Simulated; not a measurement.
# TiY, r2SCAN: a self-consistent calculation at fixed positions

Program: an electronic-structure code (development build), plane waves with its own PAW datasets. The cell is a known structure type with other elements put in, at an estimated volume. It was generated, and needn't be a real material.

## Input

Lengths are in Å, energies in eV and positions fractional. Keys for the starting density, mixing and convergence are left out.

```yaml
crystal:
  lattice:
    - [3.734014, 0.0, 0.0]
    - [0.0, 3.734014, 0.0]
    - [0.0, 0.0, 3.734014]
  atoms:
    - { symbol: Ti, position: [0.0, 0.0, 0.0] }
    - { symbol: "Y", position: [0.5, 0.5, 0.5] }
kpoints:
  mp_grid: { grid: [5, 5, 5], shift: [0.5, 0.5, 0.5] }
magnetization:
  spin_polarized: false
scf:
  occupations: { method: cold, width: 0.2691 }
  lower_state_search: "off"
hamiltonian:
  pseudopotentials: { kind: paw }
  xc: r2scan
basis:
  ecutwfc: 500
```

## Result

- Free energy: -6363.2089 eV per cell, -3181.6045 eV per atom (its zero depends on the PAW datasets)
- Energy extrapolated to zero smearing: -6363.2000 eV per cell
- Valence electrons: 23
- k-points at the start of the run: 10
- Spin: not polarised

Electrons near each atom are the smooth valence density's integral over a sphere (radii in Å: Ti 1.40, Y 1.40). The spheres may overlap, only waves up to 11 Å⁻¹ are summed, and the values aren't ionic charges.

| Atom | Electrons |
|---|---|
| Ti 1 | 10.55 |
| Y 2 | 8.87 |

Long-wave Fourier components of the smooth valence density, as its integral over the cell times exp(-iG·r), in electrons:

| h k l | d, Å | Re | Im |
|---|---|---|---|
| 0 0 1 | 3.734 | 1.92 | 0.00 |
| 0 1 0 | 3.734 | 1.92 | 0.00 |
| 1 0 0 | 3.734 | 1.92 | 0.00 |
| 0 1 1 | 2.640 | 10.8 | 0.00 |
| 0 1 -1 | 2.640 | 10.8 | 0.00 |
| 1 0 1 | 2.640 | 10.8 | 0.00 |
| 1 0 -1 | 2.640 | 10.8 | 0.00 |
| 1 1 0 | 2.640 | 10.8 | 0.00 |
| 1 -1 0 | 2.640 | 10.8 | 0.00 |
| 1 1 1 | 2.156 | 1.87 | 0.00 |
| 1 1 -1 | 2.156 | 1.87 | 0.00 |
| 1 -1 1 | 2.156 | 1.87 | 0.00 |
| 1 -1 -1 | 2.156 | 1.87 | 0.00 |
| 0 0 2 | 1.867 | 7.08 | 0.00 |

This state isn't known to be the ground state.
